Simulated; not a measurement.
# GeBa2P2F8Bi2Mg2, PBE: a self-consistent calculation at fixed positions

Program: an electronic-structure code (development build), plane waves with its own PAW datasets. The cell is a stack of two films. It was generated, and needn't be a real material.

## Input

Lengths are in Å, energies in eV and positions fractional. Keys for the starting density, mixing and convergence are left out.

```yaml
crystal:
  lattice:
    - [4.824044, 0.013175, -0.02129]
    - [-0.311284, -8.055746, -0.036773]
    - [-0.037929, 0.04084, 8.616984]
  atoms:
    - { symbol: Ge, position: [0.70336, 0.68916, 0.260934] }
    - { symbol: Ba, position: [0.651627, 0.199091, 0.246836] }
    - { symbol: P, position: [0.169089, 0.504407, 0.436153] }
    - { symbol: P, position: [0.174629, 0.872733, 0.066019] }
    - { symbol: F, position: [0.331921, 0.641572, 0.369321] }
    - { symbol: F, position: [0.023847, 0.706537, 0.125217] }
    - { symbol: F, position: [0.235085, 0.306655, 0.404133] }
    - { symbol: F, position: [0.135259, 0.062649, 0.095634] }
    - { symbol: F, position: [0.587141, 0.516056, 0.107884] }
    - { symbol: F, position: [0.496963, 0.844676, 0.137642] }
    - { symbol: F, position: [0.802865, 0.851226, 0.40016] }
    - { symbol: F, position: [0.845583, 0.512025, 0.363913] }
    - { symbol: Bi, position: [0.491817, 0.625346, 0.88885] }
    - { symbol: Bi, position: [0.464845, 0.092012, 0.593404] }
    - { symbol: Mg, position: [0.461367, 0.952279, 0.921759] }
    - { symbol: Mg, position: [0.471811, 0.719003, 0.591888] }
    - { symbol: Ba, position: [0.961466, 0.328269, 0.754131] }
kpoints:
  mp_grid: { grid: [4, 3, 2], shift: [0.5, 0.0, 0.5] }
magnetization:
  spin_polarized: false
scf:
  occupations: { method: fermi_dirac }
  lower_state_search: "off"
hamiltonian:
  pseudopotentials: { kind: paw }
  xc: pbe
basis:
  ecutwfc: 420
```

## Result

- Free energy: -52798.7792 eV per cell, -3105.8105 eV per atom (its zero depends on the PAW datasets)
- Energy extrapolated to zero smearing: -52798.6427 eV per cell
- Valence electrons: 150
- k-points at the start of the run: 12
- Spin: not polarised

Electrons near each atom are the smooth valence density's integral over a sphere (radii in Å: Ge 1.40, Ba 1.40, P 1.39, F 0.96, Bi 1.40, Mg 1.40). The spheres may overlap, only waves up to 11 Å⁻¹ are summed, and the values aren't ionic charges.

| Atom | Electrons |
|---|---|
| Ge 1 | 14.20 |
| Ba 2 | 7.38 |
| P 3 | 8.14 |
| P 4 | 7.98 |
| F 5 | 7.01 |
| F 6 | 6.90 |
| F 7 | 6.79 |
| F 8 | 6.86 |
| F 9 | 6.78 |
| F 10 | 6.88 |
| F 11 | 6.74 |
| F 12 | 6.88 |
| Bi 13 | 13.08 |
| Bi 14 | 12.98 |
| Mg 15 | 9.65 |
| Mg 16 | 9.05 |
| Ba 17 | 7.39 |

Long-wave Fourier components of the smooth valence density, as its integral over the cell times exp(-iG·r), in electrons:

| h k l | d, Å | Re | Im |
|---|---|---|---|
| 0 0 1 | 8.616 | -1.16 | -25.9 |
| 0 1 0 | 8.055 | -6.24 | 29.1 |
| 0 1 -1 | 5.912 | -9.29 | 3.85 |
| 0 1 1 | 5.856 | 21.4 | 20.7 |
| 1 0 0 | 4.820 | -35.2 | 2.50 |
| 0 0 2 | 4.308 | 0.89 | 1.33 |
| 1 0 -1 | 4.223 | -16.3 | 9.34 |
| 1 -1 0 | 4.213 | 2.93 | 8.75 |
| 1 0 1 | 4.190 | 11.5 | -11.5 |
| 1 1 0 | 4.062 | -15.6 | -26.3 |
| 0 2 0 | 4.027 | -7.62 | -22.0 |
| 0 1 -2 | 3.814 | 14.0 | 20.9 |
| 1 -1 -1 | 3.790 | 14.3 | 8.97 |
| 0 1 2 | 3.784 | 9.13 | -18.0 |

This state isn't known to be the ground state.
